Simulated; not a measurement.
# Si2Se2Hf2, r2SCAN: a self-consistent calculation at fixed positions

Program: an electronic-structure code (development build), plane waves with its own PAW datasets. The cell is a known structure type with other elements put in, at an estimated volume. It was generated, and needn't be a real material.

## Input

Lengths are in Å, energies in eV and positions fractional. Keys for the starting density, mixing and convergence are left out.

```yaml
crystal:
  lattice:
    - [3.676884, 0.0, 0.0]
    - [0.0, 3.676884, 0.0]
    - [0.0, 0.0, 8.356555]
  atoms:
    - { symbol: Si, position: [0.0, 0.0, 0.0] }
    - { symbol: Si, position: [0.5, 0.5, 0.0] }
    - { symbol: Se, position: [0.0, 0.5, 0.615] }
    - { symbol: Se, position: [0.5, 0.0, 0.385] }
    - { symbol: Hf, position: [0.0, 0.5, 0.269] }
    - { symbol: Hf, position: [0.5, 0.0, 0.731] }
kpoints:
  mp_grid: { grid: [5, 5, 2], shift: [0.0, 0.0, 0.0] }
magnetization:
  spin_polarized: false
scf:
  occupations: { method: gaussian, width: 0.0132 }
  lower_state_search: "off"
hamiltonian:
  pseudopotentials: { kind: paw }
  xc: r2scan
basis:
  ecutwfc: 500
```

## Result

- Free energy: -43706.6702 eV per cell, -7284.4450 eV per atom (its zero depends on the PAW datasets)
- Energy extrapolated to zero smearing: -43706.6698 eV per cell
- Valence electrons: 92
- k-points at the start of the run: 12
- Spin: not polarised

Electrons near each atom are the smooth valence density's integral over a sphere (radii in Å: Si 1.40, Se 1.40, Hf 1.40). The spheres may overlap, only waves up to 11 Å⁻¹ are summed, and the values aren't ionic charges.

| Atom | Electrons |
|---|---|
| Si 1 | 3.42 |
| Si 2 | 3.42 |
| Se 3 | 15.28 |
| Se 4 | 15.28 |
| Hf 5 | 23.88 |
| Hf 6 | 23.88 |

Long-wave Fourier components of the smooth valence density, as its integral over the cell times exp(-iG·r), in electrons:

| h k l | d, Å | Re | Im |
|---|---|---|---|
| 0 0 1 | 8.357 | -21.6 | 0.00 |
| 0 0 2 | 4.178 | -32.7 | 0.00 |
| 0 1 1 | 3.365 | 0.00 | 21.5 |
| 0 1 -1 | 3.365 | 0.00 | -21.5 |
| 1 0 1 | 3.365 | 0.00 | -21.5 |
| 1 0 -1 | 3.365 | 0.00 | 21.5 |
| 0 0 3 | 2.785 | 24.6 | 0.00 |
| 0 1 2 | 2.760 | 0.00 | 12.8 |
| 0 1 -2 | 2.760 | 0.00 | -12.8 |
| 1 0 2 | 2.760 | 0.00 | -12.8 |
| 1 0 -2 | 2.760 | 0.00 | 12.8 |
| 1 1 0 | 2.600 | -49.7 | 0.00 |
| 1 -1 0 | 2.600 | -49.7 | 0.00 |
| 1 1 1 | 2.483 | 18.9 | 0.00 |

This state isn't known to be the ground state.
